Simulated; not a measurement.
# Au2Sn2, a composed functional: a self-consistent calculation at fixed positions

Program: an electronic-structure code (development build), plane waves with its own PAW datasets. The cell is a known structure type with other elements put in, then strained and with its atoms displaced. It was generated, and needn't be a real material.

## Input

Lengths are in Å, energies in eV and positions fractional. Keys for the starting density, mixing and convergence are left out.

```yaml
crystal:
  lattice:
    - [2.155681, 3.626315, -0.047572]
    - [-2.048379, 3.564364, -0.119953]
    - [0.095756, -0.127955, 5.479295]
  atoms:
    - { symbol: Au, position: [0.971398, 0.023653, 0.028018] }
    - { symbol: Au, position: [0.063014, 0.966909, 0.500842] }
    - { symbol: Sn, position: [0.344661, 0.311837, 0.268815] }
    - { symbol: Sn, position: [0.694971, 0.706949, 0.725887] }
kpoints:
  mp_grid: { grid: [5, 5, 4], shift: [0.0, 0.5, 0.5] }
magnetization:
  spin_polarized: false
scf:
  occupations: { method: fermi_dirac, width: 0.1063 }
  lower_state_search: "off"
hamiltonian:
  pseudopotentials: { kind: paw }
  xc: { exchange: r2scan, correlation: pbe }
basis:
  ecutwfc: 500
```

## Result

- Free energy: -38399.6494 eV per cell, -9599.9123 eV per atom (its zero depends on the PAW datasets)
- Energy extrapolated to zero smearing: -38399.6222 eV per cell
- Valence electrons: 66
- k-points at the start of the run: 50
- Spin: not polarised

Electrons near each atom are the smooth valence density's integral over a sphere (radii in Å: Au 1.40, Sn 1.40). The spheres may overlap, only waves up to 11 Å⁻¹ are summed, and the values aren't ionic charges.

| Atom | Electrons |
|---|---|
| Au 1 | 18.08 |
| Au 2 | 18.23 |
| Sn 3 | 12.40 |
| Sn 4 | 12.33 |

Long-wave Fourier components of the smooth valence density, as its integral over the cell times exp(-iG·r), in electrons:

| h k l | d, Å | Re | Im |
|---|---|---|---|
| 0 0 1 | 5.472 | -3.33 | -2.81 |
| 1 0 0 | 3.676 | 17.4 | -1.74 |
| 1 1 0 | 3.591 | 13.8 | 0.29 |
| 0 1 0 | 3.578 | 20.3 | 1.14 |
| 0 1 -1 | 3.072 | 16.5 | -3.45 |
| 1 1 -1 | 3.070 | -10.1 | 6.68 |
| 1 0 1 | 3.061 | -12.6 | 6.21 |
| 1 0 -1 | 3.042 | 15.5 | 6.51 |
| 1 1 1 | 2.939 | 12.7 | -1.57 |
| 0 1 1 | 2.923 | -14.5 | -5.40 |
| 0 0 2 | 2.736 | 6.48 | -4.33 |
| 0 1 -2 | 2.232 | 17.1 | 3.48 |
| 1 1 -2 | 2.228 | 26.0 | -0.55 |
| 1 0 2 | 2.202 | 23.5 | -5.35 |

This state isn't known to be the ground state.
